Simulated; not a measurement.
# Ga2F6, HSE06: a self-consistent calculation at fixed positions

Program: an electronic-structure code (development build), plane waves with its own PAW datasets. The cell is strained, with displaced atoms. It was generated, and needn't be a real material.

## Input

Lengths are in Å, energies in eV and positions fractional. Keys for the starting density, mixing and convergence are left out.

```yaml
crystal:
  lattice:
    - [5.126664, 0.096215, 0.13942]
    - [-2.480007, 4.228686, -0.104107]
    - [-2.415109, 1.343177, 4.378692]
  atoms:
    - { symbol: Ga, position: [0.98951, 0.995093, 0.989231] }
    - { symbol: Ga, position: [0.503465, 0.490132, 0.495349] }
    - { symbol: F, position: [0.111063, 0.649529, 0.238731] }
    - { symbol: F, position: [0.369171, 0.246111, 0.256617] }
    - { symbol: F, position: [0.750294, 0.850506, 0.238742] }
    - { symbol: F, position: [0.866477, 0.325973, 0.783388] }
    - { symbol: F, position: [0.628216, 0.712195, 0.783446] }
    - { symbol: F, position: [0.223886, 0.139041, 0.757036] }
kpoints:
  mp_grid: { grid: [3, 3, 2], shift: [0, 0, 0] }
magnetization:
  spin_polarized: false
scf:
  occupations: { method: fermi_dirac, width: 0.1382 }
hamiltonian:
  pseudopotentials: { kind: paw }
  xc: hse06
basis:
  ecutwfc: 420
```

## Result

The hybrid ran on the mesh above. Its free energy and density were then corrected to a 4×5×4 mesh, by adding the change that a PBE run showed between the two meshes.

- Free energy: -12419.6957 eV per cell, -1552.4620 eV per atom (its zero depends on the PAW datasets)
- Valence electrons: 68
- k-points at the start of the run: 10
- Spin: not polarised

Electrons near each atom are the smooth valence density's integral over a sphere (radii in Å: Ga 1.40, F 0.96). The spheres may overlap, only waves up to 11 Å⁻¹ are summed, and the values aren't ionic charges.

| Atom | Electrons |
|---|---|
| Ga 1 | 14.04 |
| Ga 2 | 12.59 |
| F 3 | 6.78 |
| F 4 | 6.81 |
| F 5 | 6.81 |
| F 6 | 6.83 |
| F 7 | 6.79 |
| F 8 | 6.83 |

Long-wave Fourier components of the smooth valence density, as its integral over the cell times exp(-iG·r), in electrons:

| h k l | d, Å | Re | Im |
|---|---|---|---|
| 0 0 1 | 4.454 | 3.61 | 0.14 |
| 1 0 0 | 4.288 | 1.49 | 1.54 |
| 0 1 0 | 4.091 | -0.13 | -0.71 |
| 1 -1 -1 | 4.044 | 3.56 | 0.67 |
| 1 -1 0 | 3.721 | 27.2 | -1.09 |
| 1 0 -1 | 3.650 | 24.7 | 1.08 |
| 0 1 1 | 3.572 | 26.1 | 2.30 |
| 1 0 1 | 2.727 | 13.0 | 3.16 |
| 0 1 -1 | 2.655 | 9.42 | 0.97 |
| 1 -1 -2 | 2.575 | 10.5 | -1.80 |
| 2 -1 -1 | 2.559 | 2.11 | -2.71 |
| 1 1 0 | 2.532 | 4.80 | -0.29 |
| 1 -2 -1 | 2.449 | 3.00 | -0.80 |
| 1 -1 1 | 2.330 | -2.90 | 3.05 |

This state isn't known to be the ground state.
